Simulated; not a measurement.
# TmF3Rb, PBE +U: a self-consistent calculation at fixed positions

Program: an electronic-structure code (development build), plane waves with its own PAW datasets. The cell is a known structure type with other elements put in, at an estimated volume. It was generated, and needn't be a real material.

## Input

Lengths are in Å, energies in eV and positions fractional. Keys for the starting density, mixing and convergence are left out.

```yaml
crystal:
  lattice:
    - [4.7865203, 0.0, 0.0]
    - [0.0, 4.7865203, 0.0]
    - [0.0, 0.0, 4.7865203]
  atoms:
    - { symbol: Tm, position: [0.0, 0.0, 0.0], spin: 1.0 }
    - { symbol: F, position: [0.5, 0.0, 0.0] }
    - { symbol: F, position: [0.0, 0.5, 0.0] }
    - { symbol: F, position: [0.0, 0.0, 0.5] }
    - { symbol: Rb, position: [0.5, 0.5, 0.5] }
kpoints:
  mp_grid: { grid: [4, 4, 4], shift: [0.0, 0.0, 0.0] }
magnetization:
  spin_polarized: true
scf:
  occupations: { method: fermi_dirac, width: 0.0778 }
hamiltonian:
  pseudopotentials: { kind: paw }
  xc: pbe
  hubbard:
    projectors: all-electron-ortho-atomic
    sites: [{ species: Tm, l: f, u_eff: 6.78 }]
basis:
  ecutwfc: 420
```

## Result

- Free energy: -18611.6936 eV per cell, -3722.3387 eV per atom (its zero depends on the PAW datasets)
- Energy extrapolated to zero smearing: -18611.6934 eV per cell
- Valence electrons: 53
- k-points at the start of the run: 36 (the crystal's symmetry wasn't imposed)
- Spin: collinear
- Total spin moment of the cell: about 1.0 μB

Electrons near each atom are the smooth valence density's integral over a sphere (radii in Å: Tm 1.40, F 0.96, Rb 1.40). The spheres may overlap, only waves up to 11 Å⁻¹ are summed, and the values aren't ionic charges. The spin moments are the program's own, from other spheres that don't overlap.

| Atom | Electrons | Spin moment, μB |
|---|---|---|
| Tm 1 | 20.98 | 0.99 |
| F 2 | 6.68 | 0.00 |
| F 3 | 6.68 | 0.00 |
| F 4 | 6.68 | 0.00 |
| Rb 5 | 7.41 | 0.00 |

Eigenvalues of the Hubbard occupation matrices (spin up; spin down):

- Tm 1 4f: 1.00 1.00 1.00 1.00 1.00 1.00 1.00; 0.00 1.00 1.00 1.00 1.00 1.00 1.00

Long-wave Fourier components of the smooth valence density, as its integral over the cell times exp(-iG·r), in electrons:

| h k l | d, Å | Re | Im |
|---|---|---|---|
| 0 0 1 | 4.787 | 19.5 | 0.00 |
| 0 1 0 | 4.787 | 19.5 | 0.00 |
| 1 0 0 | 4.787 | 19.5 | 0.00 |
| 0 1 1 | 3.385 | 15.9 | 0.00 |
| 0 1 -1 | 3.385 | 15.9 | 0.00 |
| 1 0 1 | 3.385 | 15.9 | 0.00 |
| 1 0 -1 | 3.385 | 15.9 | 0.00 |
| 1 1 0 | 3.385 | 15.9 | 0.00 |
| 1 -1 0 | 3.385 | 15.9 | 0.00 |
| 1 1 1 | 2.764 | -4.35 | 0.00 |
| 1 1 -1 | 2.764 | -4.34 | 0.00 |
| 1 -1 1 | 2.764 | -4.34 | 0.00 |
| 1 -1 -1 | 2.764 | -4.34 | 0.00 |
| 0 0 2 | 2.393 | 31.0 | 0.00 |

This state isn't known to be the ground state. An open f shell has many self-consistent states, and a run often ends in a higher one.
